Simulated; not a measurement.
# Nb2P2S2, a composed functional: a self-consistent calculation at fixed positions

Program: an electronic-structure code (development build), plane waves with its own PAW datasets. The cell is strained, with displaced atoms. It was generated, and needn't be a real material.

## Input

Lengths are in Å, energies in eV and positions fractional. Keys for the starting density, mixing and convergence are left out.

```yaml
crystal:
  lattice:
    - [-0.016668, 0.023866, 4.573924]
    - [3.285766, 0.0068, -0.012128]
    - [1.662966, 5.69646, -2.263023]
  atoms:
    - { symbol: Nb, position: [0.596139, 0.862067, 0.252195] }
    - { symbol: Nb, position: [0.34573, 0.103359, 0.751506] }
    - { symbol: P, position: [0.238306, 0.496431, 0.965793] }
    - { symbol: P, position: [0.796837, 0.583225, 0.002436] }
    - { symbol: S, position: [0.211189, 0.814509, 0.421149] }
    - { symbol: S, position: [0.763271, 0.197643, 0.557287] }
kpoints:
  mp_grid: { grid: [3, 4, 2], shift: [0, 0, 0] }
magnetization:
  spin_polarized: false
scf:
  occupations: { method: fermi_dirac, width: 0.0157 }
hamiltonian:
  pseudopotentials: { kind: paw }
  xc:
    exchange: pbe
    correlation: pbe
    exx: [{ coeff: 0.178, omega: 0.956 }, { coeff: 0.05 }]
basis:
  ecutwfc: 420
```

## Result

The hybrid ran on the mesh above. Its free energy and density were then corrected to a 4×6×3 mesh, by adding the change that a PBE run showed between the two meshes.

- Free energy: -12426.9502 eV per cell, -2071.1584 eV per atom (its zero depends on the PAW datasets)
- Valence electrons: 48
- k-points at the start of the run: 14
- Spin: not polarised

Electrons near each atom are the smooth valence density's integral over a sphere (radii in Å: Nb 1.40, P 1.39, S 1.32). The spheres may overlap, only waves up to 11 Å⁻¹ are summed, and the values aren't ionic charges.

| Atom | Electrons |
|---|---|
| Nb 1 | 11.84 |
| Nb 2 | 12.00 |
| P 3 | 5.57 |
| P 4 | 5.00 |
| S 5 | 5.69 |
| S 6 | 5.71 |

Long-wave Fourier components of the smooth valence density, as its integral over the cell times exp(-iG·r), in electrons:

| h k l | d, Å | Re | Im |
|---|---|---|---|
| 0 0 1 | 5.705 | -1.24 | 0.17 |
| 1 0 0 | 4.261 | -10.4 | -2.42 |
| 1 0 -1 | 4.230 | -10.3 | -2.57 |
| 0 1 1 | 3.161 | 6.53 | 1.54 |
| 0 1 0 | 3.154 | 8.73 | 2.00 |
| 1 0 1 | 2.939 | 7.41 | 1.10 |
| 1 0 -2 | 2.909 | 5.60 | 2.14 |
| 0 0 2 | 2.852 | -6.60 | 1.44 |
| 1 -1 -1 | 2.678 | -6.99 | -0.72 |
| 1 1 0 | 2.659 | -8.29 | -2.85 |
| 0 1 2 | 2.491 | -11.2 | -0.69 |
| 0 1 -1 | 2.481 | -11.6 | 0.08 |
| 1 -1 0 | 2.427 | -2.97 | -0.28 |
| 1 -1 -2 | 2.421 | -2.20 | 0.12 |

This state isn't known to be the ground state.
